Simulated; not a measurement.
# Nb6Pb2, a composed functional: a self-consistent calculation at fixed positions

Program: an electronic-structure code (development build), plane waves with its own PAW datasets. The cell is strained, with displaced atoms. It was generated, and needn't be a real material.

## Input

Lengths are in Å, energies in eV and positions fractional. Keys for the starting density, mixing and convergence are left out.

```yaml
crystal:
  lattice:
    - [5.276032, 0.007304, -0.008158]
    - [0.007304, 5.273073, 0.00142]
    - [-0.008158, 0.00142, 5.289904]
  atoms:
    - { symbol: Nb, position: [0.253853, 0.004965, 0.48692] }
    - { symbol: Nb, position: [0.512034, 0.729121, 0.006115] }
    - { symbol: Nb, position: [0.752995, 0.002929, 0.498224] }
    - { symbol: Nb, position: [0.500153, 0.259147, 0.997873] }
    - { symbol: Nb, position: [0.003515, 0.501313, 0.745976] }
    - { symbol: Nb, position: [0.991342, 0.504642, 0.246321] }
    - { symbol: Pb, position: [0.012692, 0.008465, 0.011006] }
    - { symbol: Pb, position: [0.499012, 0.505325, 0.505351] }
kpoints:
  mp_grid: { grid: [4, 4, 4], shift: [0.5, 0.0, 0.5] }
magnetization:
  spin_polarized: false
scf:
  occupations: { method: fermi_dirac, width: 0.0106 }
  lower_state_search: "off"
hamiltonian:
  pseudopotentials: { kind: paw }
  xc: { exchange: r2scan, correlation: pbe }
basis:
  ecutwfc: 500
```

## Result

- Free energy: -51215.9661 eV per cell, -6401.9958 eV per atom (its zero depends on the PAW datasets)
- Energy extrapolated to zero smearing: -51215.9648 eV per cell
- Valence electrons: 106
- k-points at the start of the run: 32
- Spin: not polarised

Electrons near each atom are the smooth valence density's integral over a sphere (radii in Å: Nb 1.40, Pb 1.40). The spheres may overlap, only waves up to 11 Å⁻¹ are summed, and the values aren't ionic charges.

| Atom | Electrons |
|---|---|
| Nb 1 | 11.47 |
| Nb 2 | 11.49 |
| Nb 3 | 11.44 |
| Nb 4 | 11.49 |
| Nb 5 | 11.45 |
| Nb 6 | 11.48 |
| Pb 7 | 12.46 |
| Pb 8 | 12.49 |

Long-wave Fourier components of the smooth valence density, as its integral over the cell times exp(-iG·r), in electrons:

| h k l | d, Å | Re | Im |
|---|---|---|---|
| 0 0 1 | 5.290 | -0.02 | -1.64 |
| 1 0 0 | 5.276 | -0.07 | 0.17 |
| 0 1 0 | 5.273 | -2.00 | -0.42 |
| 1 0 -1 | 3.741 | 1.43 | 0.67 |
| 0 1 1 | 3.736 | 0.40 | -2.14 |
| 1 1 0 | 3.735 | 2.20 | -1.43 |
| 0 1 -1 | 3.733 | -0.71 | 1.26 |
| 1 0 1 | 3.730 | 1.48 | -0.74 |
| 1 -1 0 | 3.724 | 3.77 | -0.64 |
| 1 1 -1 | 3.054 | 2.20 | -0.60 |
| 1 -1 -1 | 3.049 | 2.66 | -0.35 |
| 1 1 1 | 3.048 | -0.42 | -1.08 |
| 1 -1 1 | 3.042 | 0.95 | -1.03 |
| 0 0 2 | 2.645 | 24.6 | -1.09 |

This state isn't known to be the ground state.
